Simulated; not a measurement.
# Au8Zn2Mo2, PBE: a self-consistent calculation at fixed positions

Program: an electronic-structure code (development build), plane waves with its own PAW datasets. The cell is disordered. It was generated, and needn't be a real material.

## Input

Lengths are in Å, energies in eV and positions fractional. Keys for the starting density, mixing and convergence are left out.

```yaml
crystal:
  lattice:
    - [5.820675, 0.36119, -1.024808]
    - [-0.391018, 6.572099, -0.447553]
    - [-0.278496, -0.861973, 6.438252]
  atoms:
    - { symbol: Au, position: [0.529203, 0.479153, 0.55959] }
    - { symbol: Au, position: [0.644168, 0.352897, 0.083146] }
    - { symbol: Au, position: [0.130831, 0.205722, 0.32638] }
    - { symbol: Au, position: [0.742264, 0.747722, 0.058399] }
    - { symbol: Au, position: [0.880609, 0.764969, 0.488824] }
    - { symbol: Au, position: [0.985368, 0.388282, 0.68905] }
    - { symbol: Au, position: [0.632733, 0.092114, 0.360178] }
    - { symbol: Au, position: [0.314479, 0.819033, 0.412365] }
    - { symbol: Zn, position: [0.222233, 0.485463, 0.098585] }
    - { symbol: Zn, position: [0.372682, 0.164958, 0.712575] }
    - { symbol: Mo, position: [0.278874, 0.748184, 0.824916] }
    - { symbol: Mo, position: [0.918659, 0.05397, 0.883833] }
kpoints:
  mp_grid: { grid: [3, 3, 3], shift: [0.5, 0.0, 0.0] }
magnetization:
  spin_polarized: false
scf:
  occupations: { method: fermi_dirac }
  lower_state_search: "off"
hamiltonian:
  pseudopotentials: { kind: paw }
  xc: pbe
basis:
  ecutwfc: 420
```

## Result

- Free energy: -121739.5401 eV per cell, -10144.9617 eV per atom (its zero depends on the PAW datasets)
- Energy extrapolated to zero smearing: -121739.3930 eV per cell
- Valence electrons: 204
- k-points at the start of the run: 14
- Spin: not polarised

Electrons near each atom are the smooth valence density's integral over a sphere (radii in Å: Au 1.40, Zn 1.40, Mo 1.40). The spheres may overlap, only waves up to 11 Å⁻¹ are summed, and the values aren't ionic charges.

| Atom | Electrons |
|---|---|
| Au 1 | 17.83 |
| Au 2 | 17.82 |
| Au 3 | 17.81 |
| Au 4 | 17.80 |
| Au 5 | 17.83 |
| Au 6 | 17.85 |
| Au 7 | 17.81 |
| Au 8 | 17.85 |
| Zn 9 | 11.19 |
| Zn 10 | 11.22 |
| Mo 11 | 12.24 |
| Mo 12 | 12.21 |

Long-wave Fourier components of the smooth valence density, as its integral over the cell times exp(-iG·r), in electrons:

| h k l | d, Å | Re | Im |
|---|---|---|---|
| 0 1 0 | 6.467 | -6.67 | -5.35 |
| 0 0 1 | 6.214 | -20.6 | -7.65 |
| 1 0 0 | 5.771 | -2.58 | 6.22 |
| 0 1 -1 | 5.004 | -7.58 | 9.52 |
| 1 0 -1 | 4.796 | -4.25 | 2.57 |
| 1 -1 0 | 4.373 | 6.67 | 0.14 |
| 1 1 0 | 4.242 | 3.12 | 2.54 |
| 1 1 -1 | 4.112 | -1.78 | 0.55 |
| 0 1 1 | 4.093 | -9.33 | -12.9 |
| 1 0 1 | 3.825 | 11.4 | 22.5 |
| 1 -1 -1 | 3.636 | 2.05 | 13.8 |
| 1 -1 1 | 3.519 | 8.43 | 5.63 |
| 0 2 0 | 3.233 | -25.0 | 9.59 |
| 0 2 -1 | 3.134 | 7.37 | -9.08 |

This state isn't known to be the ground state.
